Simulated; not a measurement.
# HgTiO3, a composed functional: a self-consistent calculation at fixed positions

Program: an electronic-structure code (development build), plane waves with its own PAW datasets. The cell is a known structure type with other elements put in, at an estimated volume. It was generated, and needn't be a real material.

## Input

Lengths are in Å, energies in eV and positions fractional. Keys for the starting density, mixing and convergence are left out.

```yaml
crystal:
  lattice:
    - [3.825345, 0.0, 0.0]
    - [0.0, 3.825345, 0.0]
    - [0.0, 0.0, 3.825345]
  atoms:
    - { symbol: Hg, position: [0.0, 0.0, 0.0] }
    - { symbol: Ti, position: [0.5, 0.5, 0.5] }
    - { symbol: O, position: [0.0, 0.0, 0.5] }
    - { symbol: O, position: [0.5, 0.0, 0.0] }
    - { symbol: O, position: [0.0, 0.5, 0.0] }
kpoints:
  mp_grid: { grid: [5, 5, 5], shift: [0.0, 0.0, 0.0] }
magnetization:
  spin_polarized: false
scf:
  occupations: { method: fermi_dirac }
  lower_state_search: "off"
hamiltonian:
  pseudopotentials: { kind: paw }
  xc: { exchange: rpbe, correlation: pbe }
basis:
  ecutwfc: 420
```

## Result

- Free energy: -18029.2899 eV per cell, -3605.8580 eV per atom (its zero depends on the PAW datasets)
- Energy extrapolated to zero smearing: -18029.1726 eV per cell
- Valence electrons: 50
- k-points at the start of the run: 10
- Spin: not polarised

Electrons near each atom are the smooth valence density's integral over a sphere (radii in Å: Hg 1.40, Ti 1.40, O 0.95). The spheres may overlap, only waves up to 11 Å⁻¹ are summed, and the values aren't ionic charges.

| Atom | Electrons |
|---|---|
| Hg 1 | 20.22 |
| Ti 2 | 10.28 |
| O 3 | 5.81 |
| O 4 | 5.81 |
| O 5 | 5.81 |

Long-wave Fourier components of the smooth valence density, as the integral over the cell of the density times exp(-iG·r), in electrons:

| h k l | d, Å | Re | Im |
|---|---|---|---|
| 0 0 1 | 3.825 | 11.2 | 0.00 |
| 0 1 0 | 3.825 | 11.2 | 0.00 |
| 1 0 0 | 3.825 | 11.2 | 0.00 |
| 0 1 1 | 2.705 | 13.7 | 0.00 |
| 0 1 -1 | 2.705 | 13.7 | 0.00 |
| 1 0 1 | 2.705 | 13.7 | 0.00 |
| 1 0 -1 | 2.705 | 13.7 | 0.00 |
| 1 1 0 | 2.705 | 13.7 | 0.00 |
| 1 -1 0 | 2.705 | 13.7 | 0.00 |
| 1 1 1 | 2.209 | -6.77 | 0.00 |
| 1 1 -1 | 2.209 | -6.77 | 0.00 |
| 1 -1 1 | 2.209 | -6.77 | 0.00 |
| 1 -1 -1 | 2.209 | -6.77 | 0.00 |
| 0 0 2 | 1.913 | 20.5 | 0.00 |

This state isn't known to be the ground state.
